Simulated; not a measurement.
# Cr4Si4Tb4, PBE: a self-consistent calculation at fixed positions

Program: an electronic-structure code (development build), plane waves with its own PAW datasets. The cell is a known structure type with other elements put in, at an estimated volume. It was generated, and needn't be a real material.

## Input

Lengths are in Å, energies in eV and positions fractional. Keys for the starting density, mixing and convergence are left out.

```yaml
crystal:
  lattice:
    - [3.95260512, 3.95260512, 0.0]
    - [0.0, 3.95260512, 7.43922608]
    - [3.95260512, 0.0, 7.43922608]
  atoms:
    - { symbol: Cr, position: [0.0, 0.25, 0.75] }
    - { symbol: Cr, position: [0.5, 0.75, 0.25] }
    - { symbol: Cr, position: [0.0, 0.75, 0.25] }
    - { symbol: Cr, position: [0.5, 0.25, 0.75] }
    - { symbol: Si, position: [0.1338, 0.1162, 0.1162] }
    - { symbol: Si, position: [0.6338, 0.6162, 0.6162] }
    - { symbol: Si, position: [0.3662, 0.3838, 0.3838] }
    - { symbol: Si, position: [0.8662, 0.8838, 0.8838] }
    - { symbol: Tb, position: [0.42405, 0.82595, 0.82595] }
    - { symbol: Tb, position: [0.92405, 0.32595, 0.32595] }
    - { symbol: Tb, position: [0.07595, 0.67405, 0.67405] }
    - { symbol: Tb, position: [0.57595, 0.17405, 0.17405] }
kpoints:
  mp_grid: { grid: [4, 4, 4], shift: [0.0, 0.0, 0.0] }
magnetization:
  spin_polarized: true
scf:
  occupations: { method: methfessel_paxton, width: 0.0639 }
hamiltonian:
  pseudopotentials: { kind: paw }
  xc: pbe
basis:
  ecutwfc: 420
```

## Result

- Free energy: -55833.8345 eV per cell, -4652.8195 eV per atom (its zero depends on the PAW datasets)
- Energy extrapolated to zero smearing: -55833.8360 eV per cell
- Valence electrons: 148
- k-points at the start of the run: 36 (the crystal's symmetry wasn't imposed)
- Spin: collinear
- Total spin moment of the cell: about -24.8 μB

Electrons near each atom are the smooth valence density's integral over a sphere (radii in Å: Cr 1.40, Si 1.40, Tb 1.40). The spheres may overlap, only waves up to 11 Å⁻¹ are summed, and the values aren't ionic charges. The spin moments are the program's own, from other spheres that don't overlap.

| Atom | Electrons | Spin moment, μB |
|---|---|---|
| Cr 1 | 13.26 | -2.58 |
| Cr 2 | 13.26 | -2.58 |
| Cr 3 | 13.27 | 2.69 |
| Cr 4 | 13.27 | 2.69 |
| Si 5 | 3.49 | 0.02 |
| Si 6 | 3.49 | 0.02 |
| Si 7 | 3.49 | 0.02 |
| Si 8 | 3.49 | 0.02 |
| Tb 9 | 16.80 | -6.01 |
| Tb 10 | 16.80 | -6.01 |
| Tb 11 | 16.80 | -6.01 |
| Tb 12 | 16.80 | -6.01 |

Long-wave Fourier components of the smooth valence density, as its integral over the cell times exp(-iG·r), in electrons:

| h k l | d, Å | Re | Im |
|---|---|---|---|
| 0 1 1 | 7.439 | 13.7 | 0.00 |
| 0 2 2 | 3.720 | 17.5 | 0.00 |
| 1 1 2 | 3.490 | 35.5 | -0.03 |
| 1 2 1 | 3.490 | 35.5 | 0.03 |
| 1 -1 0 | 3.490 | -35.5 | -0.03 |
| 1 0 -1 | 3.490 | -35.5 | 0.03 |
| 2 1 1 | 2.795 | -11.3 | 0.00 |
| 0 1 -1 | 2.795 | 11.3 | 0.00 |
| 1 2 3 | 2.709 | -40.5 | -0.01 |
| 1 3 2 | 2.709 | -40.5 | 0.01 |
| 1 -2 -1 | 2.709 | 40.5 | -0.01 |
| 1 -1 -2 | 2.709 | 40.5 | 0.01 |
| 2 0 0 | 2.616 | 57.2 | 0.00 |
| 2 2 2 | 2.616 | 57.2 | 0.00 |

This state isn't known to be the ground state. An open f shell has many self-consistent states, and a run often ends in a higher one.
